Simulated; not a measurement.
# Te4, HSE06: a self-consistent calculation at fixed positions

Program: an electronic-structure code (development build), plane waves with its own PAW datasets. The cell is a known structure type with other elements put in, at an estimated volume. It was generated, and needn't be a real material.

## Input

Lengths are in Å, energies in eV and positions fractional. Keys for the starting density, mixing and convergence are left out.

```yaml
crystal:
  lattice:
    - [3.994154, 2.381968, 0.0]
    - [3.994154, -2.381968, 0.0]
    - [0.0, 0.0, -10.573615]
  atoms:
    - { symbol: Te, position: [0.602, 0.968, 0.9003] }
    - { symbol: Te, position: [0.032, 0.398, 0.5997] }
    - { symbol: Te, position: [0.398, 0.032, 0.0997] }
    - { symbol: Te, position: [0.968, 0.602, 0.4003] }
kpoints:
  mp_grid: { grid: [3, 3, 1], shift: [0, 0, 0] }
magnetization:
  spin_polarized: false
scf:
  occupations: { method: fermi_dirac, width: 0.0108 }
hamiltonian:
  pseudopotentials: { kind: paw }
  xc: hse06
basis:
  ecutwfc: 420
```

## Result

The hybrid ran on the mesh above. Its free energy and density were then corrected to a 5×5×2 mesh, by adding the change that a PBE run showed between the two meshes.

- Free energy: -27932.6034 eV per cell, -6983.1508 eV per atom (its zero depends on the PAW datasets)
- Valence electrons: 64
- k-points at the start of the run: 4
- Spin: not polarised

Electrons near each atom are the smooth valence density's integral over a sphere (radii in Å: Te 1.40). The spheres may overlap, only waves up to 11 Å⁻¹ are summed, and the values aren't ionic charges.

| Atom | Electrons |
|---|---|
| Te 1 | 14.25 |
| Te 2 | 14.25 |
| Te 3 | 14.25 |
| Te 4 | 14.25 |

Long-wave Fourier components of the smooth valence density, as its integral over the cell times exp(-iG·r), in electrons:

| h k l | d, Å | Re | Im |
|---|---|---|---|
| 0 0 2 | 5.287 | 16.3 | 0.00 |
| 0 1 0 | 4.092 | 4.11 | 0.00 |
| 1 0 0 | 4.092 | 4.11 | 0.00 |
| 1 1 0 | 3.994 | -41.7 | 0.00 |
| 0 1 1 | 3.816 | 37.3 | 0.00 |
| 0 1 -1 | 3.816 | 27.1 | 0.00 |
| 1 0 1 | 3.816 | -37.3 | 0.00 |
| 1 0 -1 | 3.816 | -27.1 | 0.00 |
| 0 1 2 | 3.236 | -13.8 | 0.00 |
| 0 1 -2 | 3.236 | 16.1 | 0.00 |
| 1 0 2 | 3.236 | -13.8 | 0.00 |
| 1 0 -2 | 3.236 | 16.1 | 0.00 |
| 1 1 2 | 3.187 | -27.2 | 0.00 |
| 1 1 -2 | 3.187 | 4.73 | 0.00 |

This state isn't known to be the ground state.
